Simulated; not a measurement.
# Ir4V, r2SCANh: a self-consistent calculation at fixed positions

Program: an electronic-structure code (development build), plane waves with its own PAW datasets. The cell is a known structure type with other elements put in, at an estimated volume. It was generated, and needn't be a real material.

## Input

Lengths are in Å, energies in eV and positions fractional. Keys for the starting density, mixing and convergence are left out.

```yaml
crystal:
  lattice:
    - [0.0, 0.0, 3.754153]
    - [3.027202, -3.027202, 1.877077]
    - [3.027202, 3.027202, -1.877077]
  atoms:
    - { symbol: Ir, position: [0.4, 0.8, 0.6] }
    - { symbol: Ir, position: [0.2, 0.4, 0.8] }
    - { symbol: Ir, position: [0.6, 0.2, 0.4] }
    - { symbol: Ir, position: [0.8, 0.6, 0.2] }
    - { symbol: V, position: [0.0, 0.0, 0.0] }
kpoints:
  mp_grid: { grid: [3, 3, 3], shift: [0, 0, 0] }
magnetization:
  spin_polarized: false
scf:
  occupations: { method: fermi_dirac }
hamiltonian:
  pseudopotentials: { kind: paw }
  xc: r2scanh
basis:
  ecutwfc: 500
```

## Result

The hybrid ran on the mesh above. Its free energy and density were then corrected to a 6×4×4 mesh, by adding the change that an r2SCAN run showed between the two meshes.

- Free energy: -50706.3768 eV per cell, -10141.2754 eV per atom (its zero depends on the PAW datasets)
- Valence electrons: 81
- k-points at the start of the run: 6
- Spin: not polarised

Electrons near each atom are the smooth valence density's integral over a sphere (radii in Å: Ir 1.40, V 1.40). The spheres may overlap, only waves up to 11 Å⁻¹ are summed, and the values aren't ionic charges.

| Atom | Electrons |
|---|---|
| Ir 1 | 16.30 |
| Ir 2 | 16.30 |
| Ir 3 | 16.30 |
| Ir 4 | 16.30 |
| V 5 | 12.52 |

Long-wave Fourier components of the smooth valence density, as its integral over the cell times exp(-iG·r), in electrons:

| h k l | d, Å | Re | Im |
|---|---|---|---|
| 0 0 1 | 4.281 | -2.66 | 0.00 |
| 0 1 0 | 4.281 | -2.66 | 0.00 |
| 1 0 0 | 3.191 | -1.86 | 0.00 |
| 1 0 -1 | 3.191 | -1.86 | 0.00 |
| 1 1 0 | 3.191 | -1.86 | 0.00 |
| 1 1 -1 | 3.191 | -1.86 | 0.00 |
| 0 1 1 | 3.027 | -1.72 | 0.00 |
| 0 1 -1 | 3.027 | -1.72 | 0.00 |
| 1 0 1 | 2.196 | 32.8 | 0.00 |
| 1 0 -2 | 2.196 | -0.46 | 0.00 |
| 1 1 1 | 2.196 | -0.46 | 0.00 |
| 1 1 -2 | 2.196 | 32.8 | 0.00 |
| 1 2 0 | 2.196 | 32.8 | 0.00 |
| 1 2 -1 | 2.196 | -0.46 | 0.00 |

This state isn't known to be the ground state.
